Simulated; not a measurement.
# Fe2Sb4, HSE06: a self-consistent calculation at fixed positions

Program: an electronic-structure code (development build), plane waves with its own PAW datasets. The cell matches entry 9012540 of the Crystallography Open Database, at 0.979 times its volume per atom.

## Input

Lengths are in Å, energies in eV and positions fractional. Keys for the starting density, mixing and convergence are left out.

```yaml
crystal:
  lattice:
    - [5.79131246, 0.0, 0.0]
    - [0.0, 6.49109936, 0.0]
    - [0.0, 0.0, 3.17455825]
  atoms:
    - { symbol: Fe, position: [0.0, 0.0, 0.0], spin: 4.0 }
    - { symbol: Fe, position: [0.5, 0.5, 0.5], spin: -4.0 }
    - { symbol: Sb, position: [0.1875, 0.3579, 0.0027] }
    - { symbol: Sb, position: [0.8125, 0.6421, 0.0027] }
    - { symbol: Sb, position: [0.3125, 0.8579, 0.5027] }
    - { symbol: Sb, position: [0.6875, 0.1421, 0.5027] }
kpoints:
  mp_grid: { grid: [3, 3, 6], shift: [0, 0, 0] }
magnetization:
  spin_polarized: true
scf:
  occupations: { method: fermi_dirac }
hamiltonian:
  pseudopotentials: { kind: paw }
  xc: hse06
basis:
  ecutwfc: 420
```

## Result

- Free energy: -34912.3170 eV per cell, -5818.7195 eV per atom (its zero depends on the PAW datasets)
- Energy extrapolated to zero smearing: -34912.2921 eV per cell
- Valence electrons: 92
- k-points at the start of the run: 20
- Spin: collinear
- Total spin moment of the cell: about 0.0 μB

Electrons near each atom are the smooth valence density's integral over a sphere (radii in Å: Fe 1.40, Sb 1.40). The spheres may overlap, only waves up to 11 Å⁻¹ are summed, and the values aren't ionic charges. The spin moments are the program's own, from other spheres that don't overlap.

| Atom | Electrons | Spin moment, μB |
|---|---|---|
| Fe 1 | 15.89 | 2.46 |
| Fe 2 | 15.89 | -2.46 |
| Sb 3 | 13.24 | 0.03 |
| Sb 4 | 13.24 | 0.03 |
| Sb 5 | 13.24 | -0.03 |
| Sb 6 | 13.24 | -0.03 |

Long-wave Fourier components of the smooth valence density, as its integral over the cell times exp(-iG·r), in electrons:

| h k l | d, Å | Re | Im |
|---|---|---|---|
| 1 1 0 | 4.321 | 16.1 | 0.00 |
| 1 -1 0 | 4.321 | 16.1 | 0.00 |
| 0 2 0 | 3.245 | 15.9 | 0.00 |
| 2 0 0 | 2.896 | -1.99 | 0.00 |
| 0 1 1 | 2.852 | 0.97 | 0.36 |
| 0 1 -1 | 2.852 | 0.97 | -0.36 |
| 1 2 0 | 2.831 | 30.4 | 0.00 |
| 1 -2 0 | 2.831 | -30.4 | 0.00 |
| 1 0 1 | 2.784 | 34.7 | -0.21 |
| 1 0 -1 | 2.784 | 34.7 | 0.21 |
| 2 1 0 | 2.644 | -17.4 | 0.00 |
| 2 -1 0 | 2.644 | 17.4 | 0.00 |
| 1 1 1 | 2.558 | -22.1 | 0.38 |
| 1 1 -1 | 2.558 | -22.1 | -0.38 |

This state isn't known to be the ground state.
